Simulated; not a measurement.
# Na2Fe2F6, PBE: a self-consistent calculation at fixed positions

Program: an electronic-structure code (development build), plane waves with its own PAW datasets. The cell is strained, with displaced atoms. It was generated, and needn't be a real material.

## Input

Lengths are in Å, energies in eV and positions fractional. Keys for the starting density, mixing and convergence are left out.

```yaml
crystal:
  lattice:
    - [3.155063, 0.010297, -0.008067]
    - [1.560781, -5.062739, 0.047224]
    - [0.019176, 0.074901, -7.319827]
  atoms:
    - { symbol: Na, position: [0.759864, 0.507974, 0.739255] }
    - { symbol: Na, position: [0.279058, 0.495855, 0.218606] }
    - { symbol: Fe, position: [0.940295, 0.064012, 0.019513] }
    - { symbol: Fe, position: [0.981866, 0.018733, 0.449035] }
    - { symbol: F, position: [0.180409, 0.81657, 0.732636] }
    - { symbol: F, position: [0.920261, 0.177692, 0.255401] }
    - { symbol: F, position: [0.602291, 0.75679, 0.052358] }
    - { symbol: F, position: [0.434423, 0.268773, 0.537581] }
    - { symbol: F, position: [0.465088, 0.229022, 0.950481] }
    - { symbol: F, position: [0.593324, 0.771533, 0.438138] }
kpoints:
  mp_grid: { grid: [6, 4, 3], shift: [0.0, 0.5, 0.0] }
magnetization:
  spin_polarized: false
scf:
  occupations: { method: gaussian, width: 0.0232 }
  lower_state_search: "off"
hamiltonian:
  pseudopotentials: { kind: paw }
  xc: pbe
basis:
  ecutwfc: 420
```

## Result

- Free energy: -16782.9860 eV per cell, -1678.2986 eV per atom (its zero depends on the PAW datasets)
- Energy extrapolated to zero smearing: -16782.9857 eV per cell
- Valence electrons: 92
- k-points at the start of the run: 36
- Spin: not polarised

Electrons near each atom are the smooth valence density's integral over a sphere (radii in Å: Na 1.40, Fe 1.40, F 0.96). The spheres may overlap, only waves up to 11 Å⁻¹ are summed, and the values aren't ionic charges.

| Atom | Electrons |
|---|---|
| Na 1 | 8.41 |
| Na 2 | 8.39 |
| Fe 3 | 16.98 |
| Fe 4 | 16.61 |
| F 5 | 6.67 |
| F 6 | 6.93 |
| F 7 | 6.68 |
| F 8 | 6.70 |
| F 9 | 6.90 |
| F 10 | 6.70 |

Long-wave Fourier components of the smooth valence density, as its integral over the cell times exp(-iG·r), in electrons:

| h k l | d, Å | Re | Im |
|---|---|---|---|
| 0 0 1 | 7.319 | 0.73 | -7.35 |
| 0 1 0 | 5.067 | 17.6 | -6.45 |
| 0 1 -1 | 4.206 | 4.54 | 2.46 |
| 0 1 1 | 4.127 | -5.99 | -9.88 |
| 0 0 2 | 3.659 | 15.7 | 1.00 |
| 1 0 0 | 3.018 | 8.86 | 6.21 |
| 1 1 0 | 3.007 | 22.5 | -1.43 |
| 0 1 -2 | 2.996 | 26.7 | -15.1 |
| 0 1 2 | 2.938 | 29.0 | 1.68 |
| 1 0 1 | 2.801 | -2.44 | -2.37 |
| 1 1 -1 | 2.782 | -4.15 | 5.12 |
| 1 1 1 | 2.780 | 3.88 | -2.99 |
| 1 0 -1 | 2.779 | 0.56 | 8.02 |
| 0 2 0 | 2.534 | 3.73 | -8.72 |

This state isn't known to be the ground state.
